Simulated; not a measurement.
# Ni6Sn2, PBE: a self-consistent calculation at fixed positions

Program: an electronic-structure code (development build), plane waves with its own PAW datasets. The cell is a known structure type with other elements put in, then strained and with its atoms displaced. It was generated, and needn't be a real material.

## Input

Lengths are in Å, energies in eV and positions fractional. Keys for the starting density, mixing and convergence are left out.

```yaml
crystal:
  lattice:
    - [4.698222, -0.005329, 0.043986]
    - [-0.005329, 4.783528, -0.021205]
    - [0.043986, -0.021205, 4.787921]
  atoms:
    - { symbol: Ni, position: [0.243285, 6.0e-06, 0.529316] }
    - { symbol: Ni, position: [0.474474, 0.729694, 0.970397] }
    - { symbol: Ni, position: [0.760038, 0.951691, 0.483735] }
    - { symbol: Ni, position: [0.500817, 0.255789, 0.994052] }
    - { symbol: Ni, position: [0.026869, 0.509453, 0.747003] }
    - { symbol: Ni, position: [0.965285, 0.49403, 0.236552] }
    - { symbol: Sn, position: [0.985501, 0.978293, 0.959634] }
    - { symbol: Sn, position: [0.514649, 0.494935, 0.523818] }
kpoints:
  mp_grid: { grid: [4, 4, 4], shift: [0.0, 0.5, 0.5] }
magnetization:
  spin_polarized: false
scf:
  occupations: { method: gaussian, width: 0.0606 }
  lower_state_search: "off"
hamiltonian:
  pseudopotentials: { kind: paw }
  xc: pbe
basis:
  ecutwfc: 420
```

## Result

- Free energy: -47086.1291 eV per cell, -5885.7661 eV per atom (its zero depends on the PAW datasets)
- Energy extrapolated to zero smearing: -47086.1185 eV per cell
- Valence electrons: 136
- k-points at the start of the run: 32
- Spin: not polarised

Electrons near each atom are the smooth valence density's integral over a sphere (radii in Å: Ni 1.38, Sn 1.40). The spheres may overlap, only waves up to 11 Å⁻¹ are summed, and the values aren't ionic charges.

| Atom | Electrons |
|---|---|
| Ni 1 | 17.80 |
| Ni 2 | 17.87 |
| Ni 3 | 17.82 |
| Ni 4 | 17.75 |
| Ni 5 | 17.89 |
| Ni 6 | 17.71 |
| Sn 7 | 12.63 |
| Sn 8 | 12.62 |

Long-wave Fourier components of the smooth valence density, as its integral over the cell times exp(-iG·r), in electrons:

| h k l | d, Å | Re | Im |
|---|---|---|---|
| 0 0 1 | 4.787 | 0.89 | 9.33 |
| 0 1 0 | 4.783 | -3.42 | 6.17 |
| 1 0 0 | 4.698 | 1.28 | 0.28 |
| 0 1 -1 | 3.399 | -10.3 | -4.99 |
| 1 0 1 | 3.384 | -1.70 | -4.13 |
| 0 1 1 | 3.369 | -16.9 | -1.48 |
| 1 -1 0 | 3.355 | -4.87 | -3.48 |
| 1 1 0 | 3.348 | -8.39 | 1.27 |
| 1 0 -1 | 3.322 | -21.1 | 0.01 |
| 1 -1 1 | 2.773 | -8.06 | 3.26 |
| 1 1 1 | 2.753 | 4.50 | 6.69 |
| 1 1 -1 | 2.735 | 6.68 | -1.26 |
| 1 -1 -1 | 2.723 | -4.31 | -1.53 |
| 0 0 2 | 2.394 | 34.1 | 2.15 |

This state isn't known to be the ground state.
